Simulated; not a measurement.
# Ti2Os2, HSE06: a self-consistent calculation at fixed positions

Program: an electronic-structure code (development build), plane waves with its own PAW datasets. The cell is strained, with displaced atoms. It was generated, and needn't be a real material.

## Input

Lengths are in Å, energies in eV and positions fractional. Keys for the starting density, mixing and convergence are left out.

```yaml
crystal:
  lattice:
    - [3.065726, -0.036064, -3.033056]
    - [0.020566, 3.10653, 0.05663]
    - [3.046539, 0.077196, 3.01387]
  atoms:
    - { symbol: Ti, position: [0.986587, 0.539395, 0.525881], spin: 1.0 }
    - { symbol: Ti, position: [0.50574, 0.54614, 0.008873], spin: 1.0 }
    - { symbol: Os, position: [0.97977, 0.996897, 0.009185], spin: 2.0 }
    - { symbol: Os, position: [0.508852, 0.974634, 0.520074], spin: 2.0 }
kpoints:
  mp_grid: { grid: [3, 4, 3], shift: [0, 0, 0] }
magnetization:
  spin_polarized: true
scf:
  occupations: { method: fermi_dirac, width: 0.1426 }
hamiltonian:
  pseudopotentials: { kind: paw }
  xc: hse06
basis:
  ecutwfc: 420
```

## Result

The hybrid ran on the mesh above. Its free energy and density were then corrected to a 4×6×4 mesh, by adding the change that a PBE run showed between the two meshes.

- Free energy: -27772.8767 eV per cell, -6943.2192 eV per atom (its zero depends on the PAW datasets)
- Valence electrons: 56
- k-points at the start of the run: 19
- Spin: collinear, with every site's spin moment under 0.01 μB

Electrons near each atom are the smooth valence density's integral over a sphere (radii in Å: Ti 1.40, Os 1.40). The spheres may overlap, only waves up to 11 Å⁻¹ are summed, and the values aren't ionic charges.

| Atom | Electrons |
|---|---|
| Ti 1 | 11.41 |
| Ti 2 | 11.44 |
| Os 3 | 15.11 |
| Os 4 | 15.12 |

Long-wave Fourier components of the smooth valence density, as its integral over the cell times exp(-iG·r), in electrons:

| h k l | d, Å | Re | Im |
|---|---|---|---|
| 1 0 0 | 4.312 | -0.11 | 3.33 |
| 0 0 1 | 4.283 | 0.18 | 1.81 |
| 0 1 0 | 3.105 | 4.36 | 5.74 |
| 1 0 1 | 3.056 | 3.69 | 0.23 |
| 1 0 -1 | 3.022 | 3.78 | 0.41 |
| 0 1 1 | 2.558 | -0.16 | -0.93 |
| 1 -1 0 | 2.540 | 0.29 | 1.94 |
| 1 1 0 | 2.500 | -0.29 | -0.68 |
| 0 1 -1 | 2.472 | 0.43 | -0.58 |
| 1 -1 -1 | 2.207 | 21.7 | 4.61 |
| 1 1 1 | 2.193 | 21.8 | -3.26 |
| 1 -1 1 | 2.163 | 21.5 | 0.24 |
| 2 0 0 | 2.156 | 21.6 | 1.30 |
| 0 0 2 | 2.142 | 21.1 | -4.29 |

This state isn't known to be the ground state.
